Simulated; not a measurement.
# Bi4Pt6S4O, a composed functional: a self-consistent calculation at fixed positions

Program: an electronic-structure code (development build), plane waves with its own PAW datasets. The cell is a crystal's, with a point defect. It was generated, and needn't be a real material.

## Input

Lengths are in Å, energies in eV and positions fractional. Keys for the starting density, mixing and convergence are left out.

```yaml
crystal:
  lattice:
    - [-4.283396, 4.284691, 4.215598]
    - [4.315294, -4.295314, 4.258119]
    - [4.294248, 4.306166, -4.226221]
  atoms:
    - { symbol: Bi, position: [0.496714, 0.994517, 0.489299] }
    - { symbol: Bi, position: [0.000635, 0.008857, 0.007564] }
    - { symbol: Bi, position: [0.995983, 0.487585, 0.493033] }
    - { symbol: Bi, position: [0.480899, 0.506592, 0.988875] }
    - { symbol: Pt, position: [0.253259, 0.539704, 0.283745] }
    - { symbol: Pt, position: [0.74888, 0.965369, 0.217021] }
    - { symbol: Pt, position: [0.279143, 0.253252, 0.534865] }
    - { symbol: Pt, position: [0.212966, 0.746742, 0.962755] }
    - { symbol: Pt, position: [0.54229, 0.289714, 0.250288] }
    - { symbol: Pt, position: [0.964911, 0.206121, 0.744401] }
    - { symbol: S, position: [0.933715, 0.495957, 0.988914] }
    - { symbol: S, position: [0.99438, 0.939441, 0.499607] }
    - { symbol: S, position: [0.557846, 0.544973, 0.554967] }
    - { symbol: S, position: [0.51008, 0.001274, 0.951161] }
    - { symbol: O, position: [0.459154, 0.693276, 0.740735] }
kpoints:
  mp_grid: { grid: [3, 3, 3], shift: [0.5, 0.5, 0.5] }
magnetization:
  spin_polarized: false
scf:
  occupations: { method: fermi_dirac }
  lower_state_search: "off"
hamiltonian:
  pseudopotentials: { kind: paw }
  xc:
    exchange: { pbe: { weight: 1.0, kappa: 1.13, mu: 0.1787 } }
    correlation: pbesol
basis:
  ecutwfc: 420
```

## Result

- Free energy: -128426.3606 eV per cell, -8561.7574 eV per atom (its zero depends on the PAW datasets)
- Energy extrapolated to zero smearing: -128426.2635 eV per cell
- Valence electrons: 198
- k-points at the start of the run: 14
- Spin: not polarised

Electrons near each atom are the smooth valence density's integral over a sphere (radii in Å: Bi 1.40, Pt 1.40, S 1.32, O 0.95). The spheres may overlap, only waves up to 11 Å⁻¹ are summed, and the values aren't ionic charges.

| Atom | Electrons |
|---|---|
| Bi 1 | 12.72 |
| Bi 2 | 12.72 |
| Bi 3 | 12.72 |
| Bi 4 | 12.73 |
| Pt 5 | 16.96 |
| Pt 6 | 17.07 |
| Pt 7 | 17.04 |
| Pt 8 | 17.00 |
| Pt 9 | 17.05 |
| Pt 10 | 17.02 |
| S 11 | 5.35 |
| S 12 | 5.44 |
| S 13 | 5.54 |
| S 14 | 5.47 |
| O 15 | 5.51 |

Long-wave Fourier components of the smooth valence density, as its integral over the cell times exp(-iG·r), in electrons:

| h k l | d, Å | Re | Im |
|---|---|---|---|
| 0 0 1 | 6.089 | -0.97 | -15.9 |
| 1 -1 0 | 6.074 | 0.92 | 30.2 |
| 0 1 0 | 6.062 | -2.21 | -15.6 |
| 0 1 -1 | 6.040 | 4.92 | 24.1 |
| 1 0 0 | 6.025 | -4.87 | -21.9 |
| 1 0 -1 | 6.017 | -2.85 | -16.3 |
| 1 -1 -1 | 4.305 | 6.92 | -2.43 |
| 1 -1 1 | 4.295 | -3.33 | 3.25 |
| 1 1 -1 | 4.237 | -1.44 | -0.97 |
| 0 1 1 | 3.514 | 5.25 | 25.2 |
| 1 -2 0 | 3.511 | 14.1 | 26.2 |
| 1 -2 1 | 3.505 | -7.38 | -24.4 |
| 1 0 1 | 3.505 | 11.2 | 21.6 |
| 0 1 -2 | 3.502 | 11.6 | 23.4 |

This state isn't known to be the ground state.
